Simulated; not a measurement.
# Ga3Ta, a composed functional: a self-consistent calculation at fixed positions

Program: an electronic-structure code (development build), plane waves with its own PAW datasets. The cell is a known structure type with other elements put in, at an estimated volume. It was generated, and needn't be a real material.

## Input

Lengths are in Å, energies in eV and positions fractional. Keys for the starting density, mixing and convergence are left out.

```yaml
crystal:
  lattice:
    - [0.0, 3.856913, 0.0]
    - [3.856913, 0.0, 0.0]
    - [1.928456, 1.928456, -4.42579]
  atoms:
    - { symbol: Ga, position: [0.5, 0.5, 0.0] }
    - { symbol: Ga, position: [0.75, 0.25, 0.5] }
    - { symbol: Ga, position: [0.25, 0.75, 0.5] }
    - { symbol: Ta, position: [0.0, 0.0, 0.0] }
kpoints:
  mp_grid: { grid: [5, 5, 4], shift: [0.5, 0.5, 0.5] }
magnetization:
  spin_polarized: false
scf:
  occupations: { method: gaussian, width: 0.0324 }
  lower_state_search: "off"
hamiltonian:
  pseudopotentials: { kind: paw }
  xc:
    exchange: { pbe: { weight: 1.0, kappa: 1.048, mu: 0.1552 } }
    correlation: { pbe: { weight: 1.0, beta: 0.0696 } }
basis:
  ecutwfc: 420
```

## Result

- Free energy: -21102.6535 eV per cell, -5275.6634 eV per atom (its zero depends on the PAW datasets)
- Energy extrapolated to zero smearing: -21102.6535 eV per cell
- Valence electrons: 52
- k-points at the start of the run: 30
- Spin: not polarised

Electrons near each atom are the smooth valence density's integral over a sphere (radii in Å: Ga 1.40, Ta 1.40). The spheres may overlap, only waves up to 11 Å⁻¹ are summed, and the values aren't ionic charges.

| Atom | Electrons |
|---|---|
| Ga 1 | 12.22 |
| Ga 2 | 12.14 |
| Ga 3 | 12.14 |
| Ta 4 | 11.16 |

Long-wave Fourier components of the smooth valence density, as its integral over the cell times exp(-iG·r), in electrons:

| h k l | d, Å | Re | Im |
|---|---|---|---|
| 0 0 1 | 4.426 | -1.51 | 0.00 |
| 0 1 0 | 3.536 | -2.04 | 0.00 |
| 0 1 1 | 3.536 | -2.04 | 0.00 |
| 1 0 0 | 3.536 | -2.04 | 0.00 |
| 1 0 1 | 3.536 | -2.04 | 0.00 |
| 1 1 1 | 2.727 | -2.78 | 0.00 |
| 1 -1 0 | 2.727 | -2.81 | 0.00 |
| 0 1 2 | 2.343 | -3.29 | 0.00 |
| 0 1 -1 | 2.343 | -3.29 | 0.00 |
| 1 0 2 | 2.343 | -3.29 | 0.00 |
| 1 0 -1 | 2.343 | -3.29 | 0.00 |
| 1 1 0 | 2.322 | 27.7 | 0.00 |
| 1 1 2 | 2.322 | 27.7 | 0.00 |
| 1 -1 1 | 2.322 | 27.6 | 0.00 |

This state isn't known to be the ground state.
